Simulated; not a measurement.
# LuSi2Ru2, r2SCAN: a self-consistent calculation at fixed positions

Program: an electronic-structure code (development build), plane waves with its own PAW datasets. The cell matches entry 1538190 of the Crystallography Open Database, at 1.031 times its volume per atom.

## Input

Lengths are in Å, energies in eV and positions fractional. Keys for the starting density, mixing and convergence are left out.

```yaml
crystal:
  lattice:
    - [0.0, 4.177531, 0.0]
    - [4.177531, 0.0, 0.0]
    - [2.088765, 2.088765, -4.756074]
  atoms:
    - { symbol: Lu, position: [0.0, 0.0, 0.0] }
    - { symbol: Si, position: [0.378, 0.378, 0.244] }
    - { symbol: Si, position: [0.622, 0.622, 0.756] }
    - { symbol: Ru, position: [0.75, 0.25, 0.5] }
    - { symbol: Ru, position: [0.25, 0.75, 0.5] }
kpoints:
  mp_grid: { grid: [5, 5, 4], shift: [0.0, 0.0, 0.5] }
magnetization:
  spin_polarized: false
scf:
  occupations: { method: cold, width: 0.0643 }
  lower_state_search: "off"
hamiltonian:
  pseudopotentials: { kind: paw }
  xc: r2scan
basis:
  ecutwfc: 500
```

## Result

- Free energy: -27807.6957 eV per cell, -5561.5391 eV per atom (its zero depends on the PAW datasets)
- Energy extrapolated to zero smearing: -27807.6961 eV per cell
- Valence electrons: 65
- k-points at the start of the run: 30
- Spin: not polarised

Electrons near each atom are the smooth valence density's integral over a sphere (radii in Å: Lu 1.40, Si 1.40, Ru 1.40). The spheres may overlap, only waves up to 11 Å⁻¹ are summed, and the values aren't ionic charges.

| Atom | Electrons |
|---|---|
| Lu 1 | 22.77 |
| Si 2 | 3.95 |
| Si 3 | 3.95 |
| Ru 4 | 15.41 |
| Ru 5 | 15.41 |

Long-wave Fourier components of the smooth valence density, as its integral over the cell times exp(-iG·r), in electrons:

| h k l | d, Å | Re | Im |
|---|---|---|---|
| 0 0 1 | 4.756 | -4.89 | 0.00 |
| 0 1 0 | 3.825 | 16.7 | 0.00 |
| 1 0 0 | 3.825 | 16.7 | 0.00 |
| 0 1 1 | 3.825 | 16.7 | 0.00 |
| 1 0 1 | 3.825 | 16.7 | 0.00 |
| 1 1 1 | 2.954 | -0.02 | 0.00 |
| 1 -1 0 | 2.954 | -0.03 | 0.00 |
| 0 1 -1 | 2.526 | 16.1 | 0.00 |
| 1 0 -1 | 2.526 | 16.1 | 0.00 |
| 0 1 2 | 2.526 | 16.1 | 0.00 |
| 1 0 2 | 2.526 | 16.1 | 0.00 |
| 1 1 0 | 2.509 | 31.3 | 0.00 |
| 1 1 2 | 2.509 | 31.3 | 0.00 |
| 1 -1 1 | 2.509 | 31.3 | 0.00 |

This state isn't known to be the ground state.
